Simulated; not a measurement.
# Er3In3Rh3, PBE: a self-consistent calculation at fixed positions

Program: an electronic-structure code (development build), plane waves with its own PAW datasets. The cell is a crystal's, with a point defect. It was generated, and needn't be a real material.

## Input

Lengths are in Å, energies in eV and positions fractional. Keys for the starting density, mixing and convergence are left out.

```yaml
crystal:
  lattice:
    - [7.2992, 0.018265, 0.015346]
    - [-3.633782, 6.363556, -0.04038]
    - [0.007892, -0.019422, 3.810498]
  atoms:
    - { symbol: Er, position: [0.587922, 0.002349, 0.514245] }
    - { symbol: Er, position: [0.421419, 0.420229, 0.489264] }
    - { symbol: In, position: [0.003859, 0.57981, 0.512931] }
    - { symbol: In, position: [0.242585, 0.991081, 0.992604] }
    - { symbol: In, position: [0.750852, 0.749222, 0.015725] }
    - { symbol: Er, position: [0.00396, 0.241066, 0.996543] }
    - { symbol: Rh, position: [0.999136, 0.993757, 0.507611] }
    - { symbol: Rh, position: [0.334572, 0.673871, 0.999348] }
    - { symbol: Rh, position: [0.662471, 0.328549, 0.002081] }
kpoints:
  mp_grid: { grid: [3, 3, 5], shift: [0.0, 0.5, 0.5] }
magnetization:
  spin_polarized: false
scf:
  occupations: { method: fermi_dirac }
  lower_state_search: "off"
hamiltonian:
  pseudopotentials: { kind: paw }
  xc: pbe
basis:
  ecutwfc: 420
```

## Result

- Free energy: -72264.4951 eV per cell, -8029.3883 eV per atom (its zero depends on the PAW datasets)
- Energy extrapolated to zero smearing: -72263.6743 eV per cell
- Valence electrons: 156
- k-points at the start of the run: 23
- Spin: not polarised

Electrons near each atom are the smooth valence density's integral over a sphere (radii in Å: Er 1.40, In 1.40, Rh 1.40). The spheres may overlap, only waves up to 11 Å⁻¹ are summed, and the values aren't ionic charges.

| Atom | Electrons |
|---|---|
| Er 1 | 20.14 |
| Er 2 | 20.12 |
| In 3 | 11.48 |
| In 4 | 11.75 |
| In 5 | 11.73 |
| Er 6 | 20.35 |
| Rh 7 | 16.61 |
| Rh 8 | 16.33 |
| Rh 9 | 16.31 |

Long-wave Fourier components of the smooth valence density, as its integral over the cell times exp(-iG·r), in electrons:

| h k l | d, Å | Re | Im |
|---|---|---|---|
| 0 1 0 | 6.372 | 5.84 | -11.4 |
| 1 0 0 | 6.348 | -3.02 | 0.19 |
| 1 -1 0 | 6.320 | 4.96 | 12.2 |
| 0 0 1 | 3.810 | 5.28 | 1.49 |
| 1 1 0 | 3.680 | 17.4 | 2.34 |
| 1 -2 0 | 3.664 | -3.01 | 7.71 |
| 2 -1 0 | 3.650 | 15.5 | -0.88 |
| 0 1 -1 | 3.285 | -8.23 | -6.17 |
| 1 -1 1 | 3.276 | -9.70 | 0.30 |
| 1 0 -1 | 3.269 | 10.6 | -2.51 |
| 1 0 1 | 3.265 | 10.9 | 0.20 |
| 0 1 1 | 3.256 | -7.93 | -0.75 |
| 1 -1 -1 | 3.251 | -8.61 | 6.24 |
| 0 2 0 | 3.186 | 11.0 | 5.71 |

This state isn't known to be the ground state.
